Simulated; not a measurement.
# ErAg3, PBE: a self-consistent calculation at fixed positions

Program: an electronic-structure code (development build), plane waves with its own PAW datasets. The cell is a known structure type with other elements put in, then strained and with its atoms displaced. It was generated, and needn't be a real material.

## Input

Lengths are in Å, energies in eV and positions fractional. Keys for the starting density, mixing and convergence are left out.

```yaml
crystal:
  lattice:
    - [3.983597, -0.17202, -0.075582]
    - [-0.17202, 4.180222, -0.003473]
    - [-0.075582, -0.003473, 4.062966]
  atoms:
    - { symbol: Er, position: [0.987077, 0.000521, 0.993882] }
    - { symbol: Ag, position: [0.015515, 0.517245, 0.511175] }
    - { symbol: Ag, position: [0.467079, 0.990487, 0.505695] }
    - { symbol: Ag, position: [0.510483, 0.508962, 0.999511] }
kpoints:
  mp_grid: { grid: [5, 4, 5], shift: [0.0, 0.0, 0.0] }
magnetization:
  spin_polarized: false
scf:
  occupations: { method: fermi_dirac }
  lower_state_search: "off"
hamiltonian:
  pseudopotentials: { kind: paw }
  xc: pbe
basis:
  ecutwfc: 420
```

## Result

- Free energy: -34856.8232 eV per cell, -8714.2058 eV per atom (its zero depends on the PAW datasets)
- Energy extrapolated to zero smearing: -34856.5292 eV per cell
- Valence electrons: 79
- k-points at the start of the run: 51
- Spin: not polarised

Electrons near each atom are the smooth valence density's integral over a sphere (radii in Å: Er 1.40, Ag 1.40). The spheres may overlap, only waves up to 11 Å⁻¹ are summed, and the values aren't ionic charges.

| Atom | Electrons |
|---|---|
| Er 1 | 20.30 |
| Ag 2 | 18.32 |
| Ag 3 | 18.34 |
| Ag 4 | 18.31 |

Long-wave Fourier components of the smooth valence density, as its integral over the cell times exp(-iG·r), in electrons:

| h k l | d, Å | Re | Im |
|---|---|---|---|
| 0 1 0 | 4.169 | 2.20 | 3.36 |
| 0 0 1 | 4.061 | 2.13 | 2.30 |
| 1 0 0 | 3.971 | 2.31 | -2.15 |
| 1 -1 0 | 3.005 | 2.05 | -0.91 |
| 0 1 -1 | 2.915 | 2.03 | -1.51 |
| 0 1 1 | 2.903 | 1.79 | -1.32 |
| 1 0 -1 | 2.894 | 1.63 | 4.74 |
| 1 0 1 | 2.787 | 1.91 | 6.43 |
| 1 1 0 | 2.761 | 2.55 | -1.08 |
| 1 -1 -1 | 2.445 | 43.9 | 3.23 |
| 1 -1 1 | 2.386 | 42.9 | 1.98 |
| 1 1 -1 | 2.315 | 41.2 | 0.85 |
| 1 1 1 | 2.253 | 39.8 | -0.23 |
| 0 2 0 | 2.084 | 36.8 | -1.91 |

This state isn't known to be the ground state.
